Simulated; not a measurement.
# Ag4SrAs2, PBE: a self-consistent calculation at fixed positions

Program: an electronic-structure code (development build), plane waves with its own PAW datasets. The cell is a known structure type with other elements put in, then strained and with its atoms displaced. It was generated, and needn't be a real material.

## Input

Lengths are in Å, energies in eV and positions fractional. Keys for the starting density, mixing and convergence are left out.

```yaml
crystal:
  lattice:
    - [2.314413, 3.938774, 0.023058]
    - [-2.312476, 3.937656, 0.031499]
    - [-0.016911, -2.564784, 8.624937]
  atoms:
    - { symbol: Ag, position: [0.153403, 0.123026, 0.426425] }
    - { symbol: Ag, position: [0.877268, 0.844559, 0.567422] }
    - { symbol: Ag, position: [0.439328, 0.454733, 0.339954] }
    - { symbol: Ag, position: [0.551741, 0.569025, 0.679161] }
    - { symbol: Sr, position: [0.961417, 0.000437, 0.997111] }
    - { symbol: As, position: [0.252025, 0.225903, 0.731241] }
    - { symbol: As, position: [0.757985, 0.74755, 0.270169] }
kpoints:
  mp_grid: { grid: [5, 5, 2], shift: [0.5, 0.5, 0.0] }
magnetization:
  spin_polarized: false
scf:
  occupations: { method: fermi_dirac, width: 0.0313 }
  lower_state_search: "off"
hamiltonian:
  pseudopotentials: { kind: paw }
  xc: pbe
basis:
  ecutwfc: 420
```

## Result

- Free energy: -43620.2274 eV per cell, -6231.4611 eV per atom (its zero depends on the PAW datasets)
- Energy extrapolated to zero smearing: -43620.2254 eV per cell
- Valence electrons: 116
- k-points at the start of the run: 26
- Spin: not polarised

Electrons near each atom are the smooth valence density's integral over a sphere (radii in Å: Ag 1.40, Sr 1.40, As 1.40). The spheres may overlap, only waves up to 11 Å⁻¹ are summed, and the values aren't ionic charges.

| Atom | Electrons |
|---|---|
| Ag 1 | 18.15 |
| Ag 2 | 18.14 |
| Ag 3 | 18.16 |
| Ag 4 | 18.14 |
| Sr 5 | 7.93 |
| As 6 | 14.04 |
| As 7 | 14.04 |

Long-wave Fourier components of the smooth valence density, as its integral over the cell times exp(-iG·r), in electrons:

| h k l | d, Å | Re | Im |
|---|---|---|---|
| 0 0 1 | 8.643 | -44.5 | 0.59 |
| 0 0 2 | 4.321 | -14.1 | 3.17 |
| 0 1 0 | 3.948 | -1.20 | 4.12 |
| 1 0 0 | 3.946 | -2.48 | -1.19 |
| 1 1 -1 | 3.885 | -4.06 | 0.75 |
| 1 0 -1 | 3.810 | -2.75 | 4.75 |
| 0 1 -1 | 3.801 | -2.24 | -3.07 |
| 1 1 0 | 3.783 | -0.23 | -0.86 |
| 0 1 1 | 3.413 | 5.78 | -1.79 |
| 1 0 1 | 3.404 | 5.80 | 2.38 |
| 1 1 -2 | 3.345 | 6.71 | 3.41 |
| 1 1 1 | 3.157 | 7.27 | 0.69 |
| 1 0 -2 | 3.156 | 9.95 | 2.34 |
| 0 1 -2 | 3.146 | 8.68 | 0.06 |

This state isn't known to be the ground state.
